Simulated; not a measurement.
# Sn2C2O6, r2SCAN: a self-consistent calculation at fixed positions

Program: an electronic-structure code (development build), plane waves with its own PAW datasets. The cell is a known structure type with other elements put in, at an estimated volume. It was generated, and needn't be a real material.

## Input

Lengths are in Å, energies in eV and positions fractional. Keys for the starting density, mixing and convergence are left out.

```yaml
crystal:
  lattice:
    - [5.070409, 0.0, 0.0]
    - [-2.535205, 4.391104, 0.0]
    - [-2.535205, 1.463698, 5.400216]
  atoms:
    - { symbol: Sn, position: [0.0, 0.0, 0.0] }
    - { symbol: Sn, position: [0.5, 0.5, 0.5] }
    - { symbol: C, position: [0.25, 0.75, 0.75] }
    - { symbol: C, position: [0.75, 0.25, 0.25] }
    - { symbol: O, position: [0.9701, 0.4701, 0.75] }
    - { symbol: O, position: [0.5299, 0.75, 0.75] }
    - { symbol: O, position: [0.25, 0.0299, 0.75] }
    - { symbol: O, position: [0.0299, 0.5299, 0.25] }
    - { symbol: O, position: [0.4701, 0.25, 0.25] }
    - { symbol: O, position: [0.75, 0.9701, 0.25] }
kpoints:
  mp_grid: { grid: [4, 4, 4], shift: [0.0, 0.0, 0.0] }
magnetization:
  spin_polarized: false
scf:
  occupations: { method: fermi_dirac }
  lower_state_search: "off"
hamiltonian:
  pseudopotentials: { kind: paw }
  xc: r2scan
basis:
  ecutwfc: 500
```

## Result

- Free energy: -15985.5157 eV per cell, -1598.5516 eV per atom (its zero depends on the PAW datasets)
- Energy extrapolated to zero smearing: -15985.5149 eV per cell
- Valence electrons: 72
- k-points at the start of the run: 13
- Spin: not polarised

Electrons near each atom are the smooth valence density's integral over a sphere (radii in Å: Sn 1.40, C 1.06, O 0.95). The spheres may overlap, only waves up to 11 Å⁻¹ are summed, and the values aren't ionic charges.

| Atom | Electrons |
|---|---|
| Sn 1 | 12.22 |
| Sn 2 | 12.22 |
| C 3 | 4.64 |
| C 4 | 4.64 |
| O 5 | 5.81 |
| O 6 | 5.81 |
| O 7 | 5.81 |
| O 8 | 5.81 |
| O 9 | 5.81 |
| O 10 | 5.81 |

Long-wave Fourier components of the smooth valence density, as its integral over the cell times exp(-iG·r), in electrons:

| h k l | d, Å | Re | Im |
|---|---|---|---|
| 0 1 1 | 3.860 | 8.02 | 0.00 |
| 1 0 -1 | 3.860 | 8.02 | 0.00 |
| 1 -1 0 | 3.860 | 8.02 | 0.00 |
| 0 1 -1 | 2.977 | 25.6 | 0.00 |
| 1 0 1 | 2.977 | 25.6 | 0.00 |
| 1 -1 -2 | 2.977 | 25.6 | 0.00 |
| 0 0 2 | 2.700 | -13.3 | 0.00 |
| 1 1 0 | 2.535 | 6.87 | 0.00 |
| 1 -2 -1 | 2.535 | 6.87 | 0.00 |
| 2 -1 -1 | 2.535 | 6.87 | 0.00 |
| 1 1 1 | 2.295 | 16.7 | 0.00 |
| 1 1 -1 | 2.295 | -16.7 | 0.00 |
| 1 -2 0 | 2.295 | 16.7 | 0.00 |
| 1 -2 -2 | 2.295 | -16.7 | 0.00 |

This state isn't known to be the ground state.
